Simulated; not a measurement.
# Nd4Cr4Mg2, PBE: a self-consistent calculation at fixed positions

Program: an electronic-structure code (development build), plane waves with its own PAW datasets. The cell is a known structure type with other elements put in, at an estimated volume. It was generated, and needn't be a real material.

## Input

Lengths are in Å, energies in eV and positions fractional. Keys for the starting density, mixing and convergence are left out.

```yaml
crystal:
  lattice:
    - [7.33528535, 0.0, 0.0]
    - [0.0, 7.33528535, 0.0]
    - [0.0, 0.0, 4.01377214]
  atoms:
    - { symbol: Nd, position: [0.17314, 0.67314, 0.5], spin: 3.0 }
    - { symbol: Nd, position: [0.32686, 0.17314, 0.5], spin: -3.0 }
    - { symbol: Nd, position: [0.82686, 0.32686, 0.5], spin: 3.0 }
    - { symbol: Nd, position: [0.67314, 0.82686, 0.5], spin: -3.0 }
    - { symbol: Cr, position: [0.37478, 0.87478, 0.0], spin: 3.0 }
    - { symbol: Cr, position: [0.12522, 0.37478, 0.0], spin: -3.0 }
    - { symbol: Cr, position: [0.62522, 0.12522, 0.0], spin: 3.0 }
    - { symbol: Cr, position: [0.87478, 0.62522, 0.0], spin: -3.0 }
    - { symbol: Mg, position: [0.0, 0.0, 0.0] }
    - { symbol: Mg, position: [0.5, 0.5, 0.0] }
kpoints:
  mp_grid: { grid: [3, 3, 5], shift: [0.5, 0.5, 0.0] }
magnetization:
  spin_polarized: true
scf:
  occupations: { method: fermi_dirac }
hamiltonian:
  pseudopotentials: { kind: paw }
  xc: pbe
basis:
  ecutwfc: 420
```

## Result

- Free energy: -46678.1011 eV per cell, -4667.8101 eV per atom (its zero depends on the PAW datasets)
- Energy extrapolated to zero smearing: -46677.6899 eV per cell
- Valence electrons: 132
- k-points at the start of the run: 23 (the crystal's symmetry wasn't imposed)
- Spin: collinear
- Total spin moment of the cell: about 0.0 μB

Electrons near each atom are the smooth valence density's integral over a sphere (radii in Å: Nd 1.40, Cr 1.40, Mg 1.40). The spheres may overlap, only waves up to 11 Å⁻¹ are summed, and the values aren't ionic charges. The spin moments are the program's own, from other spheres that don't overlap.

| Atom | Electrons | Spin moment, μB |
|---|---|---|
| Nd 1 | 11.72 | -3.21 |
| Nd 2 | 11.72 | 3.21 |
| Nd 3 | 11.72 | 3.21 |
| Nd 4 | 11.71 | -3.21 |
| Cr 5 | 13.29 | 2.73 |
| Cr 6 | 13.29 | -2.73 |
| Cr 7 | 13.29 | -2.73 |
| Cr 8 | 13.29 | 2.73 |
| Mg 9 | 9.08 | 0.00 |
| Mg 10 | 9.08 | 0.00 |

Long-wave Fourier components of the smooth valence density, as its integral over the cell times exp(-iG·r), in electrons:

| h k l | d, Å | Re | Im |
|---|---|---|---|
| 1 1 0 | 5.187 | -15.9 | 0.00 |
| 1 -1 0 | 5.187 | -15.9 | 0.00 |
| 0 0 1 | 4.014 | 24.7 | 0.00 |
| 0 2 0 | 3.668 | -3.32 | 0.00 |
| 2 0 0 | 3.668 | -3.13 | 0.00 |
| 1 2 0 | 3.280 | 6.84 | 0.00 |
| 1 -2 0 | 3.280 | -6.84 | 0.00 |
| 2 1 0 | 3.280 | -6.78 | 0.00 |
| 2 -1 0 | 3.280 | 6.78 | 0.00 |
| 1 1 1 | 3.174 | 1.31 | 0.00 |
| 1 1 -1 | 3.174 | 1.30 | 0.00 |
| 1 -1 1 | 3.174 | 1.31 | 0.00 |
| 1 -1 -1 | 3.174 | 1.31 | 0.00 |
| 0 2 1 | 2.708 | 26.5 | 0.00 |

This state isn't known to be the ground state. An open f shell has many self-consistent states, and a run often ends in a higher one.
